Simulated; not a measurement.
# Pd2F12Ca, r2SCAN: a self-consistent calculation at fixed positions

Program: an electronic-structure code (development build), plane waves with its own PAW datasets. The cell is a known structure type with other elements put in, at an estimated volume. It was generated, and needn't be a real material.

## Input

Lengths are in Å, energies in eV and positions fractional. Keys for the starting density, mixing and convergence are left out.

```yaml
crystal:
  lattice:
    - [4.912772, 0.0, 0.0]
    - [0.0, 4.912772, 0.0]
    - [0.0, 0.0, 8.24962]
  atoms:
    - { symbol: Pd, position: [0.0, 0.5, 0.278] }
    - { symbol: Pd, position: [0.5, 0.0, 0.722] }
    - { symbol: F, position: [0.262, 0.762, 0.278] }
    - { symbol: F, position: [0.762, 0.738, 0.722] }
    - { symbol: F, position: [0.738, 0.238, 0.278] }
    - { symbol: F, position: [0.238, 0.262, 0.722] }
    - { symbol: F, position: [0.0, 0.5, 0.057] }
    - { symbol: F, position: [0.5, 0.0, 0.943] }
    - { symbol: F, position: [0.0, 0.5, 0.499] }
    - { symbol: F, position: [0.5, 0.0, 0.501] }
    - { symbol: Ca, position: [0.0, 0.0, 0.0] }
    - { symbol: F, position: [0.262, 0.238, 0.278] }
    - { symbol: F, position: [0.238, 0.738, 0.722] }
    - { symbol: F, position: [0.738, 0.762, 0.278] }
    - { symbol: F, position: [0.762, 0.262, 0.722] }
kpoints:
  mp_grid: { grid: [4, 4, 3], shift: [0.5, 0.5, 0.5] }
magnetization:
  spin_polarized: false
scf:
  occupations: { method: methfessel_paxton, width: 0.0493 }
  lower_state_search: "off"
hamiltonian:
  pseudopotentials: { kind: paw }
  xc: r2scan
basis:
  ecutwfc: 500
```

## Result

- Free energy: -25499.3820 eV per cell, -1699.9588 eV per atom (its zero depends on the PAW datasets)
- Energy extrapolated to zero smearing: -25499.3820 eV per cell
- Valence electrons: 130
- k-points at the start of the run: 6
- Spin: not polarised

Electrons near each atom are the smooth valence density's integral over a sphere (radii in Å: Pd 1.40, F 0.96, Ca 1.40). The spheres may overlap, only waves up to 11 Å⁻¹ are summed, and the values aren't ionic charges.

| Atom | Electrons |
|---|---|
| Pd 1 | 19.17 |
| Pd 2 | 19.17 |
| F 3 | 6.71 |
| F 4 | 6.71 |
| F 5 | 6.71 |
| F 6 | 6.71 |
| F 7 | 6.80 |
| F 8 | 6.80 |
| F 9 | 6.66 |
| F 10 | 6.66 |
| Ca 11 | 8.17 |
| F 12 | 6.71 |
| F 13 | 6.71 |
| F 14 | 6.71 |
| F 15 | 6.71 |

Long-wave Fourier components of the smooth valence density, as its integral over the cell times exp(-iG·r), in electrons:

| h k l | d, Å | Re | Im |
|---|---|---|---|
| 0 0 1 | 8.250 | -7.56 | 0.00 |
| 0 1 0 | 4.913 | 7.36 | 0.00 |
| 1 0 0 | 4.913 | 7.36 | 0.00 |
| 0 1 1 | 4.221 | 6.83 | 27.8 |
| 0 1 -1 | 4.221 | 6.83 | -27.8 |
| 1 0 1 | 4.221 | 6.83 | -27.8 |
| 1 0 -1 | 4.221 | 6.83 | 27.8 |
| 0 0 2 | 4.125 | -43.3 | 0.00 |
| 1 1 0 | 3.474 | -42.1 | 0.00 |
| 1 -1 0 | 3.474 | -42.1 | 0.00 |
| 1 1 1 | 3.202 | 10.5 | 0.00 |
| 1 1 -1 | 3.202 | 10.5 | 0.00 |
| 1 -1 1 | 3.202 | 10.5 | 0.00 |
| 1 -1 -1 | 3.202 | 10.5 | 0.00 |

This state isn't known to be the ground state.
